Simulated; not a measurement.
# AgSb2F12, r2SCAN: a self-consistent calculation at fixed positions

Program: an electronic-structure code (development build), plane waves with its own PAW datasets. The cell is strained, with displaced atoms. It was generated, and needn't be a real material.

## Input

Lengths are in Å, energies in eV and positions fractional. Keys for the starting density, mixing and convergence are left out.

```yaml
crystal:
  lattice:
    - [5.455398, -0.1105, -0.059691]
    - [2.281528, 4.790237, -0.02945]
    - [0.011272, 2.236604, 8.421495]
  atoms:
    - { symbol: Ag, position: [0.533604, 0.502805, 0.507618] }
    - { symbol: Sb, position: [0.729865, 0.010395, 0.230461] }
    - { symbol: Sb, position: [0.256833, 0.950264, 0.775261] }
    - { symbol: F, position: [0.316339, 0.298342, 0.203187] }
    - { symbol: F, position: [0.639158, 0.769762, 0.762511] }
    - { symbol: F, position: [0.810662, 0.209603, 0.366902] }
    - { symbol: F, position: [0.204383, 0.779321, 0.620009] }
    - { symbol: F, position: [0.694114, 0.755921, 0.127868] }
    - { symbol: F, position: [0.321788, 0.215132, 0.849791] }
    - { symbol: F, position: [0.74366, 0.278641, 0.057058] }
    - { symbol: F, position: [0.23041, 0.738007, 0.943378] }
    - { symbol: F, position: [0.660721, 0.80085, 0.417571] }
    - { symbol: F, position: [0.298255, 0.227206, 0.571439] }
    - { symbol: F, position: [0.08233, 0.829824, 0.245938] }
    - { symbol: F, position: [0.888988, 0.25483, 0.690824] }
kpoints:
  mp_grid: { grid: [4, 4, 2], shift: [0.0, 0.0, 0.5] }
magnetization:
  spin_polarized: false
scf:
  occupations: { method: gaussian, width: 0.0534 }
  lower_state_search: "off"
hamiltonian:
  pseudopotentials: { kind: paw }
  xc: r2scan
basis:
  ecutwfc: 500
```

## Result

- Free energy: -30314.6878 eV per cell, -2020.9792 eV per atom (its zero depends on the PAW datasets)
- Energy extrapolated to zero smearing: -30314.6774 eV per cell
- Valence electrons: 133
- k-points at the start of the run: 16
- Spin: not polarised

Electrons near each atom are the smooth valence density's integral over a sphere (radii in Å: Ag 1.40, Sb 1.40, F 0.96). The spheres may overlap, only waves up to 11 Å⁻¹ are summed, and the values aren't ionic charges.

| Atom | Electrons |
|---|---|
| Ag 1 | 17.80 |
| Sb 2 | 14.57 |
| Sb 3 | 14.69 |
| F 4 | 6.64 |
| F 5 | 6.74 |
| F 6 | 6.76 |
| F 7 | 6.78 |
| F 8 | 6.77 |
| F 9 | 6.79 |
| F 10 | 6.77 |
| F 11 | 6.88 |
| F 12 | 6.82 |
| F 13 | 6.68 |
| F 14 | 6.86 |
| F 15 | 6.75 |

Long-wave Fourier components of the smooth valence density, as the integral over the cell of the density times exp(-iG·r), in electrons:

| h k l | d, Å | Re | Im |
|---|---|---|---|
| 0 0 1 | 8.423 | -13.7 | 0.32 |
| 1 0 0 | 4.936 | -19.2 | 2.64 |
| 0 1 0 | 4.675 | 13.6 | 2.24 |
| 0 1 1 | 4.619 | 10.4 | 0.48 |
| 1 0 -1 | 4.504 | -20.0 | -1.85 |
| 1 1 0 | 4.478 | 16.6 | -4.80 |
| 0 0 2 | 4.212 | -13.7 | -7.72 |
| 1 1 1 | 4.195 | 19.2 | 7.01 |
| 1 0 1 | 4.049 | 40.4 | -6.46 |
| 1 1 -1 | 3.750 | -39.6 | 5.18 |
| 0 1 -1 | 3.705 | 14.0 | 3.64 |
| 0 1 2 | 3.623 | -37.4 | 3.54 |
| 1 0 -2 | 3.415 | -18.6 | 4.16 |
| 1 1 2 | 3.297 | 19.2 | -5.01 |

This state isn't known to be the ground state.
